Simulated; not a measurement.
# Sb4Ru2, r2SCAN with spin-orbit coupling: a self-consistent calculation at fixed positions

Program: an electronic-structure code (development build), plane waves with its own PAW datasets. The cell is a known structure type with other elements put in, then strained and with its atoms displaced. It was generated, and needn't be a real material.

## Input

Lengths are in Å, energies in eV and positions fractional. Keys for the starting density, mixing and convergence are left out.

```yaml
crystal:
  lattice:
    - [-3.356228, 3.351862, 3.050244]
    - [3.33106, -3.28808, 2.950419]
    - [3.336765, 3.268616, -2.978664]
  atoms:
    - { symbol: Sb, position: [0.666957, 0.158835, 0.819457] }
    - { symbol: Sb, position: [0.161967, 0.315448, 0.504134] }
    - { symbol: Sb, position: [0.355834, 0.854988, 0.185059] }
    - { symbol: Sb, position: [0.823904, 0.664999, 0.488067] }
    - { symbol: Ru, position: [0.265094, 0.25222, 0.008675] }
    - { symbol: Ru, position: [0.756028, 0.743007, 0.996729] }
kpoints:
  mp_grid: { grid: [4, 4, 4], shift: [0.5, 0.0, 0.0] }
magnetization:
  noncollinear: true
  spin_orbit: true
scf:
  occupations: { method: fermi_dirac }
hamiltonian:
  pseudopotentials: { kind: paw_fr }
  xc: r2scan
basis:
  ecutwfc: 500
```

## Result

- Free energy: -37721.1387 eV per cell, -6286.8565 eV per atom (its zero depends on the PAW datasets)
- Energy extrapolated to zero smearing: -37721.0847 eV per cell
- Valence electrons: 92
- k-points at the start of the run: 32
- Spin: spinor wavefunctions, with every site's spin moment under 0.01 μB

Electrons near each atom are the smooth valence density's integral over a sphere (radii in Å: Sb 1.40, Ru 1.40). The spheres may overlap, only waves up to 11 Å⁻¹ are summed, and the values aren't ionic charges.

| Atom | Electrons |
|---|---|
| Sb 1 | 13.04 |
| Sb 2 | 13.04 |
| Sb 3 | 13.04 |
| Sb 4 | 13.05 |
| Ru 5 | 15.05 |
| Ru 6 | 15.04 |

Long-wave Fourier components of the smooth valence density, as its integral over the cell times exp(-iG·r), in electrons:

| h k l | d, Å | Re | Im |
|---|---|---|---|
| 1 -1 0 | 4.711 | 15.3 | -1.67 |
| 0 0 1 | 4.684 | 12.0 | -1.15 |
| 1 0 0 | 4.493 | -2.34 | 1.45 |
| 1 0 -1 | 4.478 | 0.12 | -0.94 |
| 0 1 0 | 4.441 | 2.04 | -1.21 |
| 0 1 -1 | 4.399 | -1.98 | 0.68 |
| 1 -1 -1 | 3.334 | 3.85 | -0.85 |
| 1 -1 1 | 3.310 | 1.37 | -1.83 |
| 1 1 -1 | 3.000 | 15.7 | 0.33 |
| 2 -1 -1 | 2.690 | -24.7 | 0.69 |
| 2 -1 0 | 2.687 | 24.1 | -0.36 |
| 1 0 1 | 2.669 | -23.9 | 0.97 |
| 0 1 1 | 2.664 | 22.4 | -0.21 |
| 1 0 -2 | 2.660 | 25.7 | -0.75 |

This state isn't known to be the ground state.
